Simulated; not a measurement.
# Fe4O8Ag4, PBE: a self-consistent calculation at fixed positions

Program: an electronic-structure code (development build), plane waves with its own PAW datasets. The cell matches entry 2105341 of the Crystallography Open Database, at 1.041 times its volume per atom.

## Input

Lengths are in Å, energies in eV and positions fractional. Keys for the starting density, mixing and convergence are left out.

```yaml
crystal:
  lattice:
    - [1.53996517, 2.6672967, 0.0]
    - [-1.53996517, 2.6672967, 12.56194033]
    - [3.07993035, 0.0, 12.56194033]
  atoms:
    - { symbol: Fe, position: [0.0, 0.0, 0.0] }
    - { symbol: Fe, position: [0.5, 0.5, 0.5] }
    - { symbol: Fe, position: [0.25, 0.75, 0.75] }
    - { symbol: Fe, position: [0.75, 0.25, 0.25] }
    - { symbol: O, position: [0.45835, 0.20835, 0.87495] }
    - { symbol: O, position: [0.95835, 0.70835, 0.37495] }
    - { symbol: O, position: [0.2083, 0.125, 0.4583] }
    - { symbol: O, position: [0.7083, 0.625, 0.9583] }
    - { symbol: O, position: [0.29165, 0.37505, 0.04165] }
    - { symbol: O, position: [0.79165, 0.87505, 0.54165] }
    - { symbol: O, position: [0.0417, 0.2917, 0.625] }
    - { symbol: O, position: [0.5417, 0.7917, 0.125] }
    - { symbol: Ag, position: [0.375, 0.2917, 0.9583] }
    - { symbol: Ag, position: [0.875, 0.7917, 0.4583] }
    - { symbol: Ag, position: [0.12495, 0.20835, 0.54165] }
    - { symbol: Ag, position: [0.62495, 0.70835, 0.04165] }
kpoints:
  mp_grid: { grid: [6, 4, 4], shift: [0.5, 0.0, 0.0] }
magnetization:
  spin_polarized: true
scf:
  occupations: { method: fermi_dirac }
hamiltonian:
  pseudopotentials: { kind: paw }
  xc: pbe
basis:
  ecutwfc: 420
```

## Result

- Free energy: -52816.6561 eV per cell, -3301.0410 eV per atom (its zero depends on the PAW datasets)
- Energy extrapolated to zero smearing: -52816.5701 eV per cell
- Valence electrons: 188
- k-points at the start of the run: 48 (the crystal's symmetry wasn't imposed)
- Spin: collinear
- Total spin moment of the cell: about 0.0 μB

Electrons near each atom are the smooth valence density's integral over a sphere (radii in Å: Fe 1.40, O 0.95, Ag 1.40). The spheres may overlap, only waves up to 11 Å⁻¹ are summed, and the values aren't ionic charges. The spin moments are the program's own, from other spheres that don't overlap.

| Atom | Electrons | Spin moment, μB |
|---|---|---|
| Fe 1 | 15.62 | 3.62 |
| Fe 2 | 15.62 | -3.62 |
| Fe 3 | 15.62 | -3.62 |
| Fe 4 | 15.62 | 3.62 |
| O 5 | 5.65 | 0.08 |
| O 6 | 5.65 | -0.08 |
| O 7 | 5.65 | 0.08 |
| O 8 | 5.65 | -0.08 |
| O 9 | 5.65 | 0.08 |
| O 10 | 5.65 | -0.08 |
| O 11 | 5.65 | -0.08 |
| O 12 | 5.65 | 0.08 |
| Ag 13 | 18.08 | 0.00 |
| Ag 14 | 18.08 | 0.00 |
| Ag 15 | 18.08 | 0.00 |
| Ag 16 | 18.08 | 0.00 |

Long-wave Fourier components of the smooth valence density, as its integral over the cell times exp(-iG·r), in electrons:

| h k l | d, Å | Re | Im |
|---|---|---|---|
| 0 2 2 | 6.281 | 12.1 | 0.00 |
| 0 4 4 | 3.140 | 79.8 | 0.00 |
| 0 1 -1 | 2.667 | 2.52 | 0.01 |
| 1 0 1 | 2.667 | 2.52 | -0.01 |
| 1 1 0 | 2.667 | 2.53 | 0.00 |
| 0 0 2 | 2.609 | 52.8 | 0.02 |
| 0 2 0 | 2.609 | -52.8 | 0.02 |
| 1 1 2 | 2.609 | -52.8 | -0.01 |
| 1 -1 0 | 2.609 | 52.8 | 0.02 |
| 1 0 -1 | 2.609 | -52.8 | 0.00 |
| 1 2 1 | 2.609 | 52.8 | 0.00 |
| 0 1 3 | 2.455 | 53.2 | 0.00 |
| 0 3 1 | 2.455 | 53.2 | 0.00 |
| 1 2 3 | 2.455 | 53.2 | 0.01 |

This state isn't known to be the ground state.
